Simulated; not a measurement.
# Co2Sb2S2, a composed functional: a self-consistent calculation at fixed positions

Program: an electronic-structure code (development build), plane waves with its own PAW datasets. The cell is strained, with displaced atoms. It was generated, and needn't be a real material.

## Input

Lengths are in Å, energies in eV and positions fractional. Keys for the starting density, mixing and convergence are left out.

```yaml
crystal:
  lattice:
    - [4.918968, -0.008208, 0.00736]
    - [-0.009857, 5.902495, -0.005548]
    - [0.00545, -0.00342, 3.66012]
  atoms:
    - { symbol: Co, position: [0.271438, 0.997423, 0.999086] }
    - { symbol: Co, position: [0.715771, 0.502273, 0.483691] }
    - { symbol: Sb, position: [0.043439, 0.365107, 0.008886] }
    - { symbol: Sb, position: [0.962794, 0.883827, 0.497046] }
    - { symbol: S, position: [0.443486, 0.625785, 0.996746] }
    - { symbol: S, position: [0.546028, 0.137045, 0.509048] }
kpoints:
  mp_grid: { grid: [4, 3, 5], shift: [0.0, 0.0, 0.0] }
magnetization:
  spin_polarized: false
scf:
  occupations: { method: fermi_dirac }
  lower_state_search: "off"
hamiltonian:
  pseudopotentials: { kind: paw }
  xc: { exchange: { rpw86: 0.42, pbe: 0.58 }, correlation: pbe }
basis:
  ecutwfc: 420
```

## Result

- Free energy: -25103.5145 eV per cell, -4183.9191 eV per atom (its zero depends on the PAW datasets)
- Energy extrapolated to zero smearing: -25103.4907 eV per cell
- Valence electrons: 76
- k-points at the start of the run: 31
- Spin: not polarised

Electrons near each atom are the smooth valence density's integral over a sphere (radii in Å: Co 1.39, Sb 1.40, S 1.32). The spheres may overlap, only waves up to 11 Å⁻¹ are summed, and the values aren't ionic charges.

| Atom | Electrons |
|---|---|
| Co 1 | 17.05 |
| Co 2 | 16.94 |
| Sb 3 | 13.22 |
| Sb 4 | 13.21 |
| S 5 | 5.41 |
| S 6 | 5.41 |

Long-wave Fourier components of the smooth valence density, as its integral over the cell times exp(-iG·r), in electrons:

| h k l | d, Å | Re | Im |
|---|---|---|---|
| 0 1 0 | 5.902 | 0.81 | -0.80 |
| 1 0 0 | 4.919 | 9.56 | -0.93 |
| 1 -1 0 | 3.785 | 4.21 | -21.8 |
| 1 1 0 | 3.773 | 0.09 | -22.9 |
| 0 0 1 | 3.660 | 0.07 | -1.83 |
| 0 1 -1 | 3.113 | 9.31 | -10.5 |
| 0 1 1 | 3.108 | 8.97 | -7.18 |
| 0 2 0 | 2.951 | 24.5 | 12.3 |
| 1 0 1 | 2.941 | 2.16 | -31.1 |
| 1 0 -1 | 2.932 | -0.27 | -29.9 |
| 1 -1 1 | 2.636 | -12.9 | 13.2 |
| 1 1 1 | 2.628 | -13.4 | -13.6 |
| 1 -1 -1 | 2.627 | -11.3 | 13.7 |
| 1 1 -1 | 2.626 | -10.7 | -13.6 |

This state isn't known to be the ground state.
